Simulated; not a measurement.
# Bi4Cu4SiNb3, PBE: a self-consistent calculation at fixed positions

Program: an electronic-structure code (development build), plane waves with its own PAW datasets. The cell is a stack of two films. It was generated, and needn't be a real material.

## Input

Lengths are in Å, energies in eV and positions fractional. Keys for the starting density, mixing and convergence are left out.

```yaml
crystal:
  lattice:
    - [4.262117, 0.028954, 0.047133]
    - [0.032237, 4.762097, 0.016108]
    - [0.14956, 0.045909, 13.519422]
  atoms:
    - { symbol: Bi, position: [0.253215, 0.279747, 0.113559] }
    - { symbol: Bi, position: [0.246881, 0.779458, 0.515833] }
    - { symbol: Cu, position: [0.813883, 0.280514, 0.26749] }
    - { symbol: Cu, position: [0.690546, 0.786123, 0.355414] }
    - { symbol: Bi, position: [0.711879, 0.299976, 0.507768] }
    - { symbol: Bi, position: [0.778805, 0.762956, 0.147058] }
    - { symbol: Cu, position: [0.28075, 0.038837, 0.318349] }
    - { symbol: Cu, position: [0.240558, 0.583907, 0.28852] }
    - { symbol: Si, position: [0.723051, 0.579393, 0.73256] }
    - { symbol: Nb, position: [0.238508, 0.008211, 0.751756] }
    - { symbol: Nb, position: [0.763192, 0.979781, 0.907199] }
    - { symbol: Nb, position: [0.256776, 0.591076, 0.893609] }
kpoints:
  mp_grid: { grid: [4, 4, 2], shift: [0.5, 0.0, 0.5] }
magnetization:
  spin_polarized: false
scf:
  occupations: { method: fermi_dirac }
  lower_state_search: "off"
hamiltonian:
  pseudopotentials: { kind: paw }
  xc: pbe
basis:
  ecutwfc: 420
```

## Result

- Free energy: -90373.3022 eV per cell, -7531.1085 eV per atom (its zero depends on the PAW datasets)
- Energy extrapolated to zero smearing: -90373.1636 eV per cell
- Valence electrons: 179
- k-points at the start of the run: 16
- Spin: not polarised

Electrons near each atom are the smooth valence density's integral over a sphere (radii in Å: Bi 1.40, Cu 1.40, Si 1.40, Nb 1.40). The spheres may overlap, only waves up to 11 Å⁻¹ are summed, and the values aren't ionic charges.

| Atom | Electrons |
|---|---|
| Bi 1 | 12.85 |
| Bi 2 | 12.82 |
| Cu 3 | 18.62 |
| Cu 4 | 18.71 |
| Bi 5 | 12.77 |
| Bi 6 | 12.83 |
| Cu 7 | 18.81 |
| Cu 8 | 18.77 |
| Si 9 | 2.92 |
| Nb 10 | 11.08 |
| Nb 11 | 11.14 |
| Nb 12 | 11.18 |

Long-wave Fourier components of the smooth valence density, as its integral over the cell times exp(-iG·r), in electrons:

| h k l | d, Å | Re | Im |
|---|---|---|---|
| 0 0 1 | 13.517 | -15.0 | -56.4 |
| 0 0 2 | 6.758 | -32.8 | 35.0 |
| 0 1 0 | 4.762 | 8.91 | 12.2 |
| 0 0 3 | 4.506 | 5.01 | 24.2 |
| 0 1 1 | 4.500 | -5.38 | 2.43 |
| 0 1 -1 | 4.482 | -0.47 | -13.2 |
| 1 0 0 | 4.261 | -1.69 | -9.69 |
| 1 0 1 | 4.090 | 13.5 | -2.45 |
| 1 0 -1 | 4.038 | 1.70 | -1.09 |
| 0 1 2 | 3.905 | -20.0 | 14.7 |
| 0 1 -2 | 3.881 | 14.2 | -6.57 |
| 1 0 2 | 3.641 | -4.76 | 3.10 |
| 1 0 -2 | 3.569 | -7.37 | 16.9 |
| 0 0 4 | 3.379 | 4.17 | -35.6 |

This state isn't known to be the ground state.
